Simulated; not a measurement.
# Li9Al4, PBE: a self-consistent calculation at fixed positions

Program: an electronic-structure code (development build), plane waves with its own PAW datasets. The cell is strained, with displaced atoms. It was generated, and needn't be a real material.

## Input

Lengths are in Å, energies in eV and positions fractional. Keys for the starting density, mixing and convergence are left out.

```yaml
crystal:
  lattice:
    - [-0.054423, 4.476359, -0.079937]
    - [-7.936447, -2.234161, 5.079051]
    - [1.732572, -0.111843, 5.158146]
  atoms:
    - { symbol: Li, position: [0.756772, 0.502015, 0.829747] }
    - { symbol: Li, position: [0.185813, 0.460028, 0.12009] }
    - { symbol: Al, position: [0.824552, 0.688503, 0.221908] }
    - { symbol: Al, position: [0.203841, 0.287268, 0.788235] }
    - { symbol: Li, position: [0.85551, 0.809697, 0.637815] }
    - { symbol: Li, position: [0.106574, 0.178648, 0.402653] }
    - { symbol: Li, position: [0.529571, 0.07437, 0.708797] }
    - { symbol: Li, position: [0.45327, 0.884461, 0.313516] }
    - { symbol: Al, position: [0.622929, 0.266404, 0.020112] }
    - { symbol: Al, position: [0.379089, 0.783669, 0.889044] }
    - { symbol: Li, position: [0.660727, 0.404042, 0.454533] }
    - { symbol: Li, position: [0.328956, 0.616365, 0.50529] }
    - { symbol: Li, position: [0.997207, 0.955662, 0.067856] }
kpoints:
  mp_grid: { grid: [4, 2, 4], shift: [0.0, 0.5, 0.0] }
magnetization:
  spin_polarized: false
scf:
  occupations: { method: fermi_dirac }
  lower_state_search: "off"
hamiltonian:
  pseudopotentials: { kind: paw }
  xc: pbe
basis:
  ecutwfc: 420
```

## Result

- Free energy: -3992.1386 eV per cell, -307.0876 eV per atom (its zero depends on the PAW datasets)
- Energy extrapolated to zero smearing: -3992.0820 eV per cell
- Valence electrons: 39
- k-points at the start of the run: 16
- Spin: not polarised

Electrons near each atom are the smooth valence density's integral over a sphere (radii in Å: Li 1.40, Al 1.40). The spheres may overlap, only waves up to 11 Å⁻¹ are summed, and the values aren't ionic charges.

| Atom | Electrons |
|---|---|
| Li 1 | 2.85 |
| Li 2 | 2.67 |
| Al 3 | 1.96 |
| Al 4 | 2.13 |
| Li 5 | 2.78 |
| Li 6 | 2.63 |
| Li 7 | 2.63 |
| Li 8 | 2.70 |
| Al 9 | 2.13 |
| Al 10 | 1.93 |
| Li 11 | 2.75 |
| Li 12 | 2.73 |
| Li 13 | 2.69 |

Long-wave Fourier components of the smooth valence density, as its integral over the cell times exp(-iG·r), in electrons:

| h k l | d, Å | Re | Im |
|---|---|---|---|
| 0 1 0 | 9.153 | -1.69 | 0.93 |
| 0 0 1 | 5.282 | -0.80 | 0.38 |
| 0 1 1 | 5.134 | 1.13 | -0.64 |
| 0 2 0 | 4.577 | 0.45 | 3.03 |
| 1 0 0 | 4.357 | -1.33 | 0.23 |
| 1 -1 0 | 4.334 | 1.27 | -0.71 |
| 0 1 -1 | 4.166 | -0.32 | -0.55 |
| 0 2 1 | 3.956 | 4.29 | 2.09 |
| 1 1 0 | 3.627 | -0.50 | -0.84 |
| 1 -2 0 | 3.588 | 2.00 | 0.69 |
| 1 -1 -1 | 3.524 | -3.34 | -0.35 |
| 1 0 1 | 3.386 | -0.68 | -1.61 |
| 1 0 -1 | 3.337 | 5.96 | 1.51 |
| 1 -2 -1 | 3.243 | -1.50 | -1.21 |

This state isn't known to be the ground state.
